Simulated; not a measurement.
# S4Tl3Ta, PBE: a self-consistent calculation at fixed positions

Program: an electronic-structure code (development build), plane waves with its own PAW datasets. The cell matches entry 2310548 of the Crystallography Open Database, at 1.048 times its volume per atom.

## Input

Lengths are in Å, energies in eV and positions fractional. Keys for the starting density, mixing and convergence are left out.

```yaml
crystal:
  lattice:
    - [-3.895208, 3.895208, 3.895208]
    - [3.895208, -3.895208, 3.895208]
    - [3.895208, 3.895208, -3.895208]
  atoms:
    - { symbol: S, position: [0.36, 0.36, 0.36] }
    - { symbol: S, position: [0.64, 0.0, 0.0] }
    - { symbol: S, position: [0.0, 0.0, 0.64] }
    - { symbol: S, position: [0.0, 0.64, 0.0] }
    - { symbol: Tl, position: [0.0, 0.5, 0.5] }
    - { symbol: Tl, position: [0.5, 0.0, 0.5] }
    - { symbol: Tl, position: [0.5, 0.5, 0.0] }
    - { symbol: Ta, position: [0.0, 0.0, 0.0] }
kpoints:
  mp_grid: { grid: [3, 3, 3], shift: [0.5, 0.5, 0.5] }
magnetization:
  spin_polarized: false
scf:
  occupations: { method: fermi_dirac }
  lower_state_search: "off"
hamiltonian:
  pseudopotentials: { kind: paw }
  xc: pbe
basis:
  ecutwfc: 420
```

## Result

- Free energy: -47877.8503 eV per cell, -5984.7313 eV per atom (its zero depends on the PAW datasets)
- Energy extrapolated to zero smearing: -47877.8503 eV per cell
- Valence electrons: 76
- k-points at the start of the run: 4
- Spin: not polarised

Electrons near each atom are the smooth valence density's integral over a sphere (radii in Å: S 1.32, Tl 1.40, Ta 1.40). The spheres may overlap, only waves up to 11 Å⁻¹ are summed, and the values aren't ionic charges.

| Atom | Electrons |
|---|---|
| S 1 | 5.23 |
| S 2 | 5.23 |
| S 3 | 5.23 |
| S 4 | 5.23 |
| Tl 5 | 11.14 |
| Tl 6 | 11.14 |
| Tl 7 | 11.14 |
| Ta 8 | 11.03 |

Long-wave Fourier components of the smooth valence density, as its integral over the cell times exp(-iG·r), in electrons:

| h k l | d, Å | Re | Im |
|---|---|---|---|
| 0 0 1 | 5.509 | 3.23 | 0.00 |
| 0 1 0 | 5.509 | 3.23 | 0.00 |
| 0 1 -1 | 5.509 | 3.23 | 0.00 |
| 1 0 0 | 5.509 | 3.23 | 0.00 |
| 1 0 -1 | 5.509 | 3.23 | 0.00 |
| 1 -1 0 | 5.509 | 3.23 | 0.00 |
| 1 1 -1 | 3.895 | 24.8 | 0.00 |
| 1 -1 1 | 3.895 | 24.8 | 0.00 |
| 1 -1 -1 | 3.895 | 24.8 | 0.00 |
| 1 0 -2 | 3.180 | -1.87 | 7.38 |
| 1 -2 0 | 3.180 | -1.87 | 7.38 |
| 2 0 -1 | 3.180 | -1.87 | -7.38 |
| 2 -1 0 | 3.180 | -1.87 | -7.38 |
| 2 -1 -1 | 3.180 | -1.87 | -7.38 |

This state isn't known to be the ground state.
